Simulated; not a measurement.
# Rb2Cl6Pb, r2SCAN: a self-consistent calculation at fixed positions

Program: an electronic-structure code (development build), plane waves with its own PAW datasets. The cell is a crystal's, with a point defect. It was generated, and needn't be a real material. It carries a charge of -1 e.

## Input

Lengths are in Å, energies in eV and positions fractional. Keys for the starting density, mixing and convergence are left out.

```yaml
crystal:
  lattice:
    - [-0.018404, 5.25922, 5.167643]
    - [5.107072, 0.024652, 5.124586]
    - [5.154606, 5.263698, -0.022881]
  atoms:
    - { symbol: Rb, position: [0.238807, 0.217051, 0.263913] }
    - { symbol: Rb, position: [0.773258, 0.730131, 0.734025] }
    - { symbol: Cl, position: [0.748994, 0.256561, 0.245318] }
    - { symbol: Cl, position: [0.248905, 0.768343, 0.230384] }
    - { symbol: Pb, position: [0.25041, 0.750017, 0.751147] }
    - { symbol: Cl, position: [0.744268, 0.268105, 0.762482] }
    - { symbol: Cl, position: [0.222684, 0.248172, 0.768298] }
    - { symbol: Cl, position: [0.756637, 0.763909, 0.22559] }
    - { symbol: Cl, position: [0.994909, 0.975763, 0.009701] }
kpoints:
  mp_grid: { grid: [3, 3, 3], shift: [0.5, 0.0, 0.0] }
magnetization:
  spin_polarized: true
scf:
  occupations: { method: fermi_dirac }
hamiltonian:
  pseudopotentials: { kind: paw }
  xc: r2scan
total_charge: -1
basis:
  ecutwfc: 500
```

## Result

- Free energy: -24981.0569 eV per cell, -2775.6730 eV per atom (its zero depends on the PAW datasets)
- Energy extrapolated to zero smearing: -24980.9973 eV per cell
- Valence electrons: 75
- k-points at the start of the run: 14
- Spin: collinear
- Total spin moment of the cell: about 0.7 μB

Electrons near each atom are the smooth valence density's integral over a sphere (radii in Å: Rb 1.40, Cl 1.28, Pb 1.40). The spheres may overlap, only waves up to 11 Å⁻¹ are summed, and the values aren't ionic charges. The spin moments are the program's own, from other spheres that don't overlap.

| Atom | Electrons | Spin moment, μB |
|---|---|---|
| Rb 1 | 7.45 | -0.01 |
| Rb 2 | 7.45 | -0.01 |
| Cl 3 | 6.22 | 0.03 |
| Cl 4 | 6.19 | 0.14 |
| Pb 5 | 11.91 | -0.08 |
| Cl 6 | 6.18 | 0.10 |
| Cl 7 | 6.17 | 0.11 |
| Cl 8 | 6.18 | 0.21 |
| Cl 9 | 6.24 | 0.43 |

Long-wave Fourier components of the smooth valence density, as the integral over the cell of the density times exp(-iG·r), in electrons:

| h k l | d, Å | Re | Im |
|---|---|---|---|
| 0 0 1 | 6.012 | 7.46 | 5.08 |
| 1 0 0 | 6.005 | 8.26 | -5.12 |
| 1 1 1 | 5.976 | 6.26 | 5.78 |
| 0 1 0 | 5.939 | 6.53 | 6.14 |
| 1 0 1 | 5.249 | 8.96 | 0.83 |
| 1 1 0 | 5.157 | 9.30 | -2.27 |
| 0 1 1 | 5.140 | -1.37 | -2.82 |
| 2 1 1 | 3.686 | 10.1 | 1.01 |
| 1 1 2 | 3.683 | 1.05 | 2.86 |
| 0 1 -1 | 3.671 | 10.1 | 4.02 |
| 1 0 -1 | 3.664 | 1.23 | -0.45 |
| 1 -1 0 | 3.662 | 0.80 | -3.21 |
| 1 2 1 | 3.617 | 0.32 | 2.84 |
| 1 0 2 | 3.159 | 4.50 | 3.86 |

This state isn't known to be the ground state.
